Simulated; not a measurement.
# Ru4Si2Mg2S8B, PBE: a self-consistent calculation at fixed positions

Program: an electronic-structure code (development build), plane waves with its own PAW datasets. The cell is a crystal's, with a point defect. It was generated, and needn't be a real material.

## Input

Lengths are in Å, energies in eV and positions fractional. Keys for the starting density, mixing and convergence are left out.

```yaml
crystal:
  lattice:
    - [7.707813, -0.01642, -0.005859]
    - [-0.014, 6.635619, 0.026734]
    - [-0.004787, 0.025619, 6.360909]
  atoms:
    - { symbol: Ru, position: [0.253628, 0.177266, 0.499382] }
    - { symbol: Ru, position: [0.247041, 0.801804, 0.994472] }
    - { symbol: Ru, position: [0.741581, 0.179099, 0.490633] }
    - { symbol: Ru, position: [0.758254, 0.82737, 0.989258] }
    - { symbol: Si, position: [0.97485, 0.331983, 0.009222] }
    - { symbol: Si, position: [0.49325, 0.668097, 0.503836] }
    - { symbol: Mg, position: [0.004367, 0.629475, 0.494542] }
    - { symbol: Mg, position: [0.500693, 0.361019, 0.996827] }
    - { symbol: S, position: [0.229095, 0.189389, 0.110755] }
    - { symbol: S, position: [0.277467, 0.862544, 0.602537] }
    - { symbol: S, position: [0.78004, 0.147966, 0.116474] }
    - { symbol: S, position: [0.734379, 0.857532, 0.630623] }
    - { symbol: S, position: [0.991578, 0.30574, 0.676619] }
    - { symbol: S, position: [0.500945, 0.69453, 0.150581] }
    - { symbol: S, position: [0.017485, 0.616471, 0.115968] }
    - { symbol: S, position: [0.522709, 0.385922, 0.599202] }
    - { symbol: B, position: [0.444572, 0.025034, 0.249216] }
kpoints:
  mp_grid: { grid: [3, 3, 3], shift: [0.5, 0.0, 0.0] }
magnetization:
  spin_polarized: false
scf:
  occupations: { method: cold, width: 0.1089 }
  lower_state_search: "off"
hamiltonian:
  pseudopotentials: { kind: paw }
  xc: pbe
basis:
  ecutwfc: 420
```

## Result

- Free energy: -36004.6102 eV per cell, -2117.9182 eV per atom (its zero depends on the PAW datasets)
- Energy extrapolated to zero smearing: -36004.6096 eV per cell
- Valence electrons: 143
- k-points at the start of the run: 14
- Spin: not polarised

Electrons near each atom are the smooth valence density's integral over a sphere (radii in Å: Ru 1.40, Si 1.40, Mg 1.40, S 1.32, B 1.15). The spheres may overlap, only waves up to 11 Å⁻¹ are summed, and the values aren't ionic charges.

| Atom | Electrons |
|---|---|
| Ru 1 | 15.16 |
| Ru 2 | 15.09 |
| Ru 3 | 15.19 |
| Ru 4 | 15.15 |
| Si 5 | 4.24 |
| Si 6 | 3.93 |
| Mg 7 | 8.92 |
| Mg 8 | 8.96 |
| S 9 | 5.48 |
| S 10 | 5.59 |
| S 11 | 5.69 |
| S 12 | 5.52 |
| S 13 | 5.58 |
| S 14 | 5.62 |
| S 15 | 5.69 |
| S 16 | 5.71 |
| B 17 | 2.36 |

Long-wave Fourier components of the smooth valence density, as its integral over the cell times exp(-iG·r), in electrons:

| h k l | d, Å | Re | Im |
|---|---|---|---|
| 1 0 0 | 7.708 | -2.31 | -0.31 |
| 0 1 0 | 6.635 | 11.6 | -1.24 |
| 0 0 1 | 6.361 | 0.54 | -1.99 |
| 1 -1 0 | 5.039 | -4.10 | -3.97 |
| 1 1 0 | 5.018 | -0.84 | 7.54 |
| 1 0 -1 | 4.910 | -4.06 | -1.75 |
| 1 0 1 | 4.902 | -7.73 | 1.95 |
| 0 1 1 | 4.610 | -2.61 | 27.4 |
| 0 1 -1 | 4.573 | -0.66 | 28.8 |
| 1 -1 -1 | 3.964 | 7.90 | 0.20 |
| 1 1 1 | 3.950 | 8.18 | 4.25 |
| 1 -1 1 | 3.936 | 6.95 | 6.93 |
| 1 1 -1 | 3.930 | 6.39 | 0.84 |
| 2 0 0 | 3.854 | -25.6 | 0.87 |

This state isn't known to be the ground state.
